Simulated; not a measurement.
# Cr2S2, PBE: a self-consistent calculation at fixed positions

Program: an electronic-structure code (development build), plane waves with its own PAW datasets. The cell is a known structure type with other elements put in, at an estimated volume. It was generated, and needn't be a real material.

## Input

Lengths are in Å, energies in eV and positions fractional. Keys for the starting density, mixing and convergence are left out.

```yaml
crystal:
  lattice:
    - [5.28254636, 2.64127318, 2.64127318]
    - [2.64127318, 5.28254636, 2.64127318]
    - [2.64127318, 2.64127318, 5.28254636]
  atoms:
    - { symbol: Cr, position: [0.0, 0.0, 0.0], spin: 4.0 }
    - { symbol: Cr, position: [0.5, 0.5, 0.5], spin: 4.0 }
    - { symbol: S, position: [0.25, 0.25, 0.25] }
    - { symbol: S, position: [0.75, 0.75, 0.75] }
kpoints:
  mp_grid: { grid: [6, 6, 6], shift: [0.5, 0.5, 0.5] }
magnetization:
  spin_polarized: true
scf:
  occupations: { method: fermi_dirac }
hamiltonian:
  pseudopotentials: { kind: paw }
  xc: pbe
basis:
  ecutwfc: 420
```

## Result

- Free energy: -8561.1013 eV per cell, -2140.2753 eV per atom (its zero depends on the PAW datasets)
- Energy extrapolated to zero smearing: -8561.0716 eV per cell
- Valence electrons: 40
- k-points at the start of the run: 28
- Spin: collinear
- Total spin moment of the cell: about 8.0 μB

Electrons near each atom are the smooth valence density's integral over a sphere (radii in Å: Cr 1.40, S 1.32). The spheres may overlap, only waves up to 11 Å⁻¹ are summed, and the values aren't ionic charges. The spin moments are the program's own, from other spheres that don't overlap.

| Atom | Electrons | Spin moment, μB |
|---|---|---|
| Cr 1 | 12.90 | 3.60 |
| Cr 2 | 12.90 | 3.60 |
| S 3 | 5.35 | -0.06 |
| S 4 | 5.35 | -0.06 |

Long-wave Fourier components of the smooth valence density, as the integral over the cell of the density times exp(-iG·r), in electrons:

| h k l | d, Å | Re | Im |
|---|---|---|---|
| 0 1 1 | 3.050 | 13.5 | 0.00 |
| 2 2 2 | 3.050 | 13.5 | 0.00 |
| 1 0 1 | 3.050 | 13.5 | 0.00 |
| 1 1 0 | 3.050 | 13.5 | 0.00 |
| 1 1 2 | 2.641 | 21.2 | 0.00 |
| 2 1 1 | 2.641 | 21.2 | 0.00 |
| 1 2 1 | 2.641 | 21.2 | 0.00 |
| 2 3 3 | 1.868 | 13.5 | 0.00 |
| 3 3 2 | 1.868 | 13.5 | 0.00 |
| 1 0 -1 | 1.868 | 13.5 | 0.00 |
| 1 -1 0 | 1.868 | 13.5 | 0.00 |
| 3 2 3 | 1.868 | 13.5 | 0.00 |
| 0 1 -1 | 1.868 | 13.5 | 0.00 |
| 1 3 2 | 1.593 | 9.92 | 0.00 |

This state isn't known to be the ground state.
